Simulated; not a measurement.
# GeAg2Se4Ba, revPBE: a self-consistent calculation at fixed positions

Program: an electronic-structure code (development build), plane waves with its own PAW datasets. The cell is a known structure type with other elements put in, at an estimated volume. It was generated, and needn't be a real material.

## Input

Lengths are in Å, energies in eV and positions fractional. Keys for the starting density, mixing and convergence are left out.

```yaml
crystal:
  lattice:
    - [-3.549844, 3.549844, 4.167999]
    - [3.549844, -3.549844, 4.167999]
    - [3.549844, 3.549844, -4.167999]
  atoms:
    - { symbol: Ge, position: [0.5, 0.5, 0.0] }
    - { symbol: Ag, position: [0.75, 0.25, 0.5] }
    - { symbol: Ag, position: [0.25, 0.75, 0.5] }
    - { symbol: Se, position: [0.5323, 0.5323, 0.3766] }
    - { symbol: Se, position: [0.4677, 0.8443, 0.0] }
    - { symbol: Se, position: [0.1557, 0.1557, 0.6234] }
    - { symbol: Se, position: [0.8443, 0.4677, 0.0] }
    - { symbol: Ba, position: [0.0, 0.0, 0.0] }
kpoints:
  mp_grid: { grid: [4, 4, 4], shift: [0.5, 0.5, 0.5] }
magnetization:
  spin_polarized: false
scf:
  occupations: { method: gaussian, width: 0.023 }
  lower_state_search: "off"
hamiltonian:
  pseudopotentials: { kind: paw }
  xc: revpbe
basis:
  ecutwfc: 420
```

## Result

- Free energy: -47346.9780 eV per cell, -5918.3723 eV per atom (its zero depends on the PAW datasets)
- Energy extrapolated to zero smearing: -47346.9780 eV per cell
- Valence electrons: 126
- k-points at the start of the run: 11
- Spin: not polarised

Electrons near each atom are the smooth valence density's integral over a sphere (radii in Å: Ge 1.40, Ag 1.40, Se 1.40, Ba 1.40). The spheres may overlap, only waves up to 11 Å⁻¹ are summed, and the values aren't ionic charges.

| Atom | Electrons |
|---|---|
| Ge 1 | 13.39 |
| Ag 2 | 17.98 |
| Ag 3 | 17.98 |
| Se 4 | 15.15 |
| Se 5 | 15.15 |
| Se 6 | 15.15 |
| Se 7 | 15.15 |
| Ba 8 | 7.34 |

Long-wave Fourier components of the smooth valence density, as the integral over the cell of the density times exp(-iG·r), in electrons:

| h k l | d, Å | Re | Im |
|---|---|---|---|
| 0 1 0 | 5.405 | -17.2 | 0.00 |
| 0 1 -1 | 5.405 | -17.2 | 0.00 |
| 1 0 0 | 5.405 | -17.2 | 0.00 |
| 1 0 -1 | 5.405 | -17.2 | 0.00 |
| 0 0 1 | 5.020 | -6.30 | 0.00 |
| 1 -1 0 | 5.020 | -6.30 | 0.00 |
| 1 1 -1 | 4.168 | -33.4 | 0.00 |
| 1 -1 1 | 3.550 | 8.63 | 0.00 |
| 1 -1 -1 | 3.550 | 8.63 | 0.00 |
| 0 2 -1 | 3.207 | 37.7 | 36.1 |
| 1 1 0 | 3.207 | 37.7 | -36.1 |
| 1 1 -2 | 3.207 | 37.7 | -36.1 |
| 2 0 -1 | 3.207 | 37.7 | 36.1 |
| 0 1 1 | 2.967 | 0.34 | 23.4 |

This state isn't known to be the ground state.
